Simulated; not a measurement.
# F6PdZn, B3LYP: a self-consistent calculation at fixed positions

Program: an electronic-structure code (development build), plane waves with its own PAW datasets. The cell is strained, with displaced atoms. It was generated, and needn't be a real material.

## Input

Lengths are in Å, energies in eV and positions fractional. Keys for the starting density, mixing and convergence are left out.

```yaml
crystal:
  lattice:
    - [2.457346, 4.218919, -0.02666]
    - [-2.475261, 4.229262, -0.033473]
    - [0.012252, -2.848066, 4.536922]
  atoms:
    - { symbol: F, position: [0.231996, 0.619985, 0.738256] }
    - { symbol: F, position: [0.912683, 0.264995, 0.768768] }
    - { symbol: F, position: [0.590028, 0.930806, 0.763027] }
    - { symbol: F, position: [0.763394, 0.327209, 0.212573] }
    - { symbol: F, position: [0.073807, 0.759222, 0.200115] }
    - { symbol: F, position: [0.354283, 0.105463, 0.268396] }
    - { symbol: Pd, position: [0.992353, 0.029459, 0.013842] }
    - { symbol: Zn, position: [0.4708, 0.520192, 0.5381] }
kpoints:
  mp_grid: { grid: [3, 3, 2], shift: [0, 0, 0] }
magnetization:
  spin_polarized: false
scf:
  occupations: { method: fermi_dirac }
hamiltonian:
  pseudopotentials: { kind: paw }
  xc: b3lyp
basis:
  ecutwfc: 420
```

## Result

The hybrid ran on the mesh above. Its free energy and density were then corrected to a 5×5×4 mesh, by adding the change that a BLYP run showed between the two meshes.

- Free energy: -15171.8083 eV per cell, -1896.4760 eV per atom (its zero depends on the PAW datasets)
- Valence electrons: 72
- k-points at the start of the run: 10
- Spin: not polarised

Electrons near each atom are the smooth valence density's integral over a sphere (radii in Å: F 0.96, Pd 1.40, Zn 1.40). The spheres may overlap, only waves up to 11 Å⁻¹ are summed, and the values aren't ionic charges.

| Atom | Electrons |
|---|---|
| F 1 | 6.85 |
| F 2 | 6.76 |
| F 3 | 6.75 |
| F 4 | 7.02 |
| F 5 | 6.79 |
| F 6 | 6.85 |
| Pd 7 | 19.46 |
| Zn 8 | 12.03 |

Long-wave Fourier components of the smooth valence density, as its integral over the cell times exp(-iG·r), in electrons:

| h k l | d, Å | Re | Im |
|---|---|---|---|
| 0 0 1 | 4.516 | 8.07 | 1.68 |
| 0 1 0 | 4.059 | 6.75 | -3.65 |
| 1 0 0 | 4.051 | 7.21 | -2.22 |
| 1 1 -1 | 4.049 | 6.71 | -1.57 |
| 0 1 -1 | 3.626 | 25.0 | 1.83 |
| 1 0 -1 | 3.609 | 24.9 | 8.84 |
| 1 1 0 | 3.562 | 23.9 | -0.52 |
| 1 1 -2 | 2.661 | 12.4 | 9.59 |
| 1 0 1 | 2.643 | 18.4 | -0.04 |
| 0 1 1 | 2.641 | 13.5 | -6.92 |
| 1 -1 0 | 2.466 | 0.93 | 4.44 |
| 1 2 -1 | 2.450 | 8.24 | 0.38 |
| 2 1 -1 | 2.441 | -0.39 | 0.91 |
| 0 1 -2 | 2.298 | -2.86 | -3.22 |

This state isn't known to be the ground state.
